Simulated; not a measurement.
# N2SbH2, PBE: a self-consistent calculation at fixed positions

Program: an electronic-structure code (development build), plane waves with its own PAW datasets. The cell is a known structure type with other elements put in, then strained and with its atoms displaced. It was generated, and needn't be a real material.

## Input

Lengths are in Å, energies in eV and positions fractional. Keys for the starting density, mixing and convergence are left out.

```yaml
crystal:
  lattice:
    - [0.001338, 3.186762, 0.057458]
    - [3.268316, 0.001338, 0.003656]
    - [1.629035, 1.503023, -5.070312]
  atoms:
    - { symbol: "N", position: [0.217604, 0.843567, 0.518912] }
    - { symbol: "N", position: [0.761174, 0.203793, 0.502014] }
    - { symbol: Sb, position: [0.991944, 0.968549, 0.001073] }
    - { symbol: H, position: [0.3256, 0.396574, 0.314849] }
    - { symbol: H, position: [0.670227, 0.665979, 0.687358] }
kpoints:
  mp_grid: { grid: [6, 6, 4], shift: [0.5, 0.5, 0.5] }
magnetization:
  spin_polarized: false
scf:
  occupations: { method: fermi_dirac }
  lower_state_search: "off"
hamiltonian:
  pseudopotentials: { kind: paw }
  xc: pbe
basis:
  ecutwfc: 420
```

## Result

- Free energy: -7274.5713 eV per cell, -1454.9143 eV per atom (its zero depends on the PAW datasets)
- Energy extrapolated to zero smearing: -7274.5396 eV per cell
- Valence electrons: 27
- k-points at the start of the run: 72
- Spin: not polarised

Electrons near each atom are the smooth valence density's integral over a sphere (radii in Å: N 1.02, Sb 1.40, H 0.66). The spheres may overlap, only waves up to 11 Å⁻¹ are summed, and the values aren't ionic charges.

| Atom | Electrons |
|---|---|
| N 1 | 4.38 |
| N 2 | 4.37 |
| Sb 3 | 12.80 |
| H 4 | 0.45 |
| H 5 | 0.46 |

Long-wave Fourier components of the smooth valence density, as its integral over the cell times exp(-iG·r), in electrons:

| h k l | d, Å | Re | Im |
|---|---|---|---|
| 0 0 1 | 5.098 | 2.82 | 0.48 |
| 0 1 0 | 3.114 | 10.8 | 1.51 |
| 0 1 1 | 3.110 | 5.33 | 2.49 |
| 1 0 0 | 3.072 | 9.25 | 0.49 |
| 1 0 1 | 3.010 | 7.52 | 0.39 |
| 0 0 2 | 2.549 | 12.4 | -0.81 |
| 1 0 -1 | 2.367 | 6.98 | 0.29 |
| 0 1 -1 | 2.358 | 5.88 | 1.42 |
| 0 1 2 | 2.353 | 10.1 | 0.43 |
| 1 0 2 | 2.284 | 7.71 | 0.25 |
| 1 1 1 | 2.282 | 2.80 | 2.12 |
| 1 -1 0 | 2.280 | 3.33 | -1.71 |
| 1 1 0 | 2.104 | 9.81 | 1.22 |
| 1 -1 -1 | 2.100 | 9.09 | 0.03 |

This state isn't known to be the ground state.
